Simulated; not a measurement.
# Te2OsSc6, r2SCAN: a self-consistent calculation at fixed positions

Program: an electronic-structure code (development build), plane waves with its own PAW datasets. The cell is strained, with displaced atoms. It was generated, and needn't be a real material.

## Input

Lengths are in Å, energies in eV and positions fractional. Keys for the starting density, mixing and convergence are left out.

```yaml
crystal:
  lattice:
    - [7.796061, -0.00408, 0.052563]
    - [-3.901563, 6.711983, -0.062102]
    - [0.02663, -0.020955, 3.976662]
  atoms:
    - { symbol: Te, position: [0.322935, 0.663519, 0.012994] }
    - { symbol: Te, position: [0.675502, 0.33012, 0.011307] }
    - { symbol: Os, position: [0.99084, 0.986306, 0.491173] }
    - { symbol: Sc, position: [0.608593, 0.997443, 0.502771] }
    - { symbol: Sc, position: [0.397212, 0.386515, 0.490325] }
    - { symbol: Sc, position: [0.990335, 0.607747, 0.480436] }
    - { symbol: Sc, position: [0.224995, 0.999557, 0.010932] }
    - { symbol: Sc, position: [0.751878, 0.758775, 0.988991] }
    - { symbol: Sc, position: [0.002035, 0.243383, 0.003406] }
kpoints:
  mp_grid: { grid: [3, 3, 5], shift: [0.5, 0.5, 0.0] }
magnetization:
  spin_polarized: true
  magnetic_field: -11.09
scf:
  occupations: { method: fermi_dirac }
hamiltonian:
  pseudopotentials: { kind: paw }
  xc: r2scan
basis:
  ecutwfc: 500
```

## Result

- Free energy: -38237.8665 eV per cell, -4248.6518 eV per atom (its zero depends on the PAW datasets)
- Energy extrapolated to zero smearing: -38237.7184 eV per cell
- Valence electrons: 114
- k-points at the start of the run: 23
- Spin: collinear
- Total spin moment of the cell: about -0.1 μB

Electrons near each atom are the smooth valence density's integral over a sphere (radii in Å: Te 1.40, Os 1.40, Sc 1.40). The spheres may overlap, only waves up to 11 Å⁻¹ are summed, and the values aren't ionic charges. The spin moments are the program's own, from other spheres that don't overlap.

| Atom | Electrons | Spin moment, μB |
|---|---|---|
| Te 1 | 14.26 | 0.00 |
| Te 2 | 14.28 | 0.00 |
| Os 3 | 14.93 | 0.00 |
| Sc 4 | 9.40 | -0.01 |
| Sc 5 | 9.38 | -0.01 |
| Sc 6 | 9.44 | 0.00 |
| Sc 7 | 9.63 | -0.01 |
| Sc 8 | 9.61 | -0.01 |
| Sc 9 | 9.56 | 0.00 |

Long-wave Fourier components of the smooth valence density, as the integral over the cell of the density times exp(-iG·r), in electrons:

| h k l | d, Å | Re | Im |
|---|---|---|---|
| 1 -1 0 | 6.744 | 5.54 | -0.58 |
| 1 0 0 | 6.738 | 7.46 | 1.62 |
| 0 1 0 | 6.710 | 5.62 | 0.86 |
| 0 0 1 | 3.976 | 11.4 | -3.90 |
| 2 -1 0 | 3.898 | 16.7 | -4.13 |
| 1 -2 0 | 3.881 | 18.3 | 1.35 |
| 1 1 0 | 3.878 | 17.1 | 4.10 |
| 1 -1 1 | 3.451 | -10.9 | 2.34 |
| 0 1 -1 | 3.437 | -9.16 | -1.90 |
| 1 0 1 | 3.434 | -8.73 | -1.99 |
| 1 0 -1 | 3.415 | -6.10 | -0.57 |
| 0 1 1 | 3.405 | -9.55 | -0.13 |
| 1 -1 -1 | 3.400 | -8.87 | 0.70 |
| 2 -2 0 | 3.372 | 4.04 | -2.00 |

This state isn't known to be the ground state.
